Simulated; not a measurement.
# La4Ni4O12, PBE +U: a self-consistent calculation at fixed positions

Program: an electronic-structure code (development build), plane waves with its own PAW datasets. The cell matches entry 1000308 of the Crystallography Open Database, at 0.970 times its volume per atom.

## Input

Lengths are in Å, energies in eV and positions fractional. Keys for the starting density, mixing and convergence are left out.

```yaml
crystal:
  lattice:
    - [2.69941874, -1.55851029, 8.64671316]
    - [-2.69941874, 1.55851029, 4.32335658]
    - [2.69941874, 4.67553086, 0.0]
  atoms:
    - { symbol: La, position: [0.25, 0.25, 0.0] }
    - { symbol: La, position: [0.75, 0.25, 0.5] }
    - { symbol: La, position: [0.25, 0.75, 0.5] }
    - { symbol: La, position: [0.75, 0.75, 0.0] }
    - { symbol: Ni, position: [0.0, 0.0, 0.0] }
    - { symbol: Ni, position: [0.5, 0.0, 0.5] }
    - { symbol: Ni, position: [0.0, 0.5, 0.5] }
    - { symbol: Ni, position: [0.5, 0.5, 0.0] }
    - { symbol: O, position: [0.0234, 0.7032, 0.7734] }
    - { symbol: O, position: [0.5234, 0.7032, 0.2734] }
    - { symbol: O, position: [0.4766, 0.7968, 0.7734] }
    - { symbol: O, position: [0.9766, 0.7968, 0.2734] }
    - { symbol: O, position: [0.25, 0.25, 0.4532] }
    - { symbol: O, position: [0.75, 0.25, 0.9532] }
    - { symbol: O, position: [0.4766, 0.2968, 0.7266] }
    - { symbol: O, position: [0.9766, 0.2968, 0.2266] }
    - { symbol: O, position: [0.0234, 0.2032, 0.7266] }
    - { symbol: O, position: [0.5234, 0.2032, 0.2266] }
    - { symbol: O, position: [0.25, 0.75, 0.0468] }
    - { symbol: O, position: [0.75, 0.75, 0.5468] }
kpoints:
  mp_grid: { grid: [3, 4, 4], shift: [0.5, 0.0, 0.5] }
magnetization:
  spin_polarized: true
scf:
  occupations: { method: fermi_dirac, width: 0.0122 }
hamiltonian:
  pseudopotentials: { kind: paw }
  xc: pbe
  hubbard:
    projectors: all-electron-ortho-atomic
    sites: [{ species: Ni, l: d, u_eff: 6.92 }]
basis:
  ecutwfc: 420
```

## Result

- Free energy: -55170.9066 eV per cell, -2758.5453 eV per atom (its zero depends on the PAW datasets)
- Energy extrapolated to zero smearing: -55170.9057 eV per cell
- Valence electrons: 188
- k-points at the start of the run: 14
- Spin: collinear
- Total spin moment of the cell: about 4.0 μB

Electrons near each atom are the smooth valence density's integral over a sphere (radii in Å: La 1.40, Ni 1.38, O 0.95). The spheres may overlap, only waves up to 11 Å⁻¹ are summed, and the values aren't ionic charges. The spin moments are the program's own, from other spheres that don't overlap.

| Atom | Electrons | Spin moment, μB |
|---|---|---|
| La 1 | 8.25 | 0.00 |
| La 2 | 8.25 | 0.00 |
| La 3 | 8.25 | 0.00 |
| La 4 | 8.25 | 0.00 |
| Ni 5 | 18.74 | 1.31 |
| Ni 6 | 18.74 | 1.31 |
| Ni 7 | 18.74 | 1.31 |
| Ni 8 | 18.74 | 1.31 |
| O 9 | 5.72 | -0.12 |
| O 10 | 5.72 | -0.12 |
| O 11 | 5.72 | -0.12 |
| O 12 | 5.72 | -0.12 |
| O 13 | 5.71 | -0.12 |
| O 14 | 5.71 | -0.12 |
| O 15 | 5.72 | -0.12 |
| O 16 | 5.72 | -0.12 |
| O 17 | 5.72 | -0.12 |
| O 18 | 5.72 | -0.12 |
| O 19 | 5.71 | -0.12 |
| O 20 | 5.71 | -0.12 |

Long-wave Fourier components of the smooth valence density, as its integral over the cell times exp(-iG·r), in electrons:

| h k l | d, Å | Re | Im |
|---|---|---|---|
| 1 1 1 | 3.793 | 54.8 | 0.00 |
| 1 1 -1 | 3.793 | 54.8 | 0.00 |
| 2 0 0 | 3.793 | 54.8 | 0.00 |
| 0 0 2 | 2.699 | 46.0 | 0.00 |
| 1 -1 -1 | 2.699 | 46.0 | 0.00 |
| 1 -1 1 | 2.699 | 46.0 | 0.00 |
| 3 1 1 | 2.664 | 48.2 | 0.00 |
| 3 1 -1 | 2.664 | 48.2 | 0.00 |
| 2 2 0 | 2.664 | 48.2 | 0.00 |
| 2 1 -2 | 2.290 | 16.3 | 0.00 |
| 2 1 2 | 2.290 | -16.3 | 0.00 |
| 3 0 -1 | 2.290 | -16.4 | 0.00 |
| 3 0 1 | 2.290 | 16.4 | 0.00 |
| 1 2 1 | 2.290 | 16.3 | 0.00 |

This state isn't known to be the ground state.
